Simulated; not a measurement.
# Mn2Au2, a composed functional: a self-consistent calculation at fixed positions

Program: an electronic-structure code (development build), plane waves with its own PAW datasets. The cell is a known structure type with other elements put in, at an estimated volume. It was generated, and needn't be a real material.

## Input

Lengths are in Å, energies in eV and positions fractional. Keys for the starting density, mixing and convergence are left out.

```yaml
crystal:
  lattice:
    - [3.799682, 0.0, 0.0]
    - [-1.899841, 3.290622, 0.0]
    - [0.0, 0.0, 5.407919]
  atoms:
    - { symbol: Mn, position: [0.0, 0.0, 0.0] }
    - { symbol: Mn, position: [0.0, 0.0, 0.5] }
    - { symbol: Au, position: [0.33333, 0.66667, 0.25] }
    - { symbol: Au, position: [0.66666, 0.33333, 0.75] }
kpoints:
  mp_grid: { grid: [4, 4, 2], shift: [0, 0, 0] }
magnetization:
  spin_polarized: false
scf:
  occupations: { method: fermi_dirac }
hamiltonian:
  pseudopotentials: { kind: paw }
  xc:
    exchange: pbe
    correlation: pbe
    exx: { coeff: 0.259, omega: 0.207 }
basis:
  ecutwfc: 420
```

## Result

The hybrid ran on the mesh above. Its free energy and density were then corrected to a 6×6×4 mesh, by adding the change that a PBE run showed between the two meshes.

- Free energy: -34092.5582 eV per cell, -8523.1396 eV per atom (its zero depends on the PAW datasets)
- Valence electrons: 68
- k-points at the start of the run: 8
- Spin: not polarised

Electrons near each atom are the smooth valence density's integral over a sphere (radii in Å: Mn 1.40, Au 1.40). The spheres may overlap, only waves up to 11 Å⁻¹ are summed, and the values aren't ionic charges.

| Atom | Electrons |
|---|---|
| Mn 1 | 14.54 |
| Mn 2 | 14.54 |
| Au 3 | 18.07 |
| Au 4 | 18.07 |

Long-wave Fourier components of the smooth valence density, as its integral over the cell times exp(-iG·r), in electrons:

| h k l | d, Å | Re | Im |
|---|---|---|---|
| 0 1 0 | 3.291 | 9.18 | 0.00 |
| 1 0 0 | 3.291 | 9.18 | 0.00 |
| 1 -1 0 | 3.291 | 9.18 | 0.00 |
| 0 1 1 | 2.811 | 19.1 | 0.00 |
| 0 1 -1 | 2.811 | -19.1 | 0.00 |
| 1 0 1 | 2.811 | -19.1 | 0.00 |
| 1 0 -1 | 2.811 | 19.1 | 0.00 |
| 1 -1 1 | 2.811 | 19.1 | 0.00 |
| 1 -1 -1 | 2.811 | -19.1 | 0.00 |
| 0 0 2 | 2.704 | -1.79 | 0.00 |
| 0 1 2 | 2.089 | 23.2 | 0.00 |
| 0 1 -2 | 2.089 | 23.2 | 0.00 |
| 1 0 2 | 2.089 | 23.2 | 0.00 |
| 1 0 -2 | 2.089 | 23.2 | 0.00 |

This state isn't known to be the ground state.
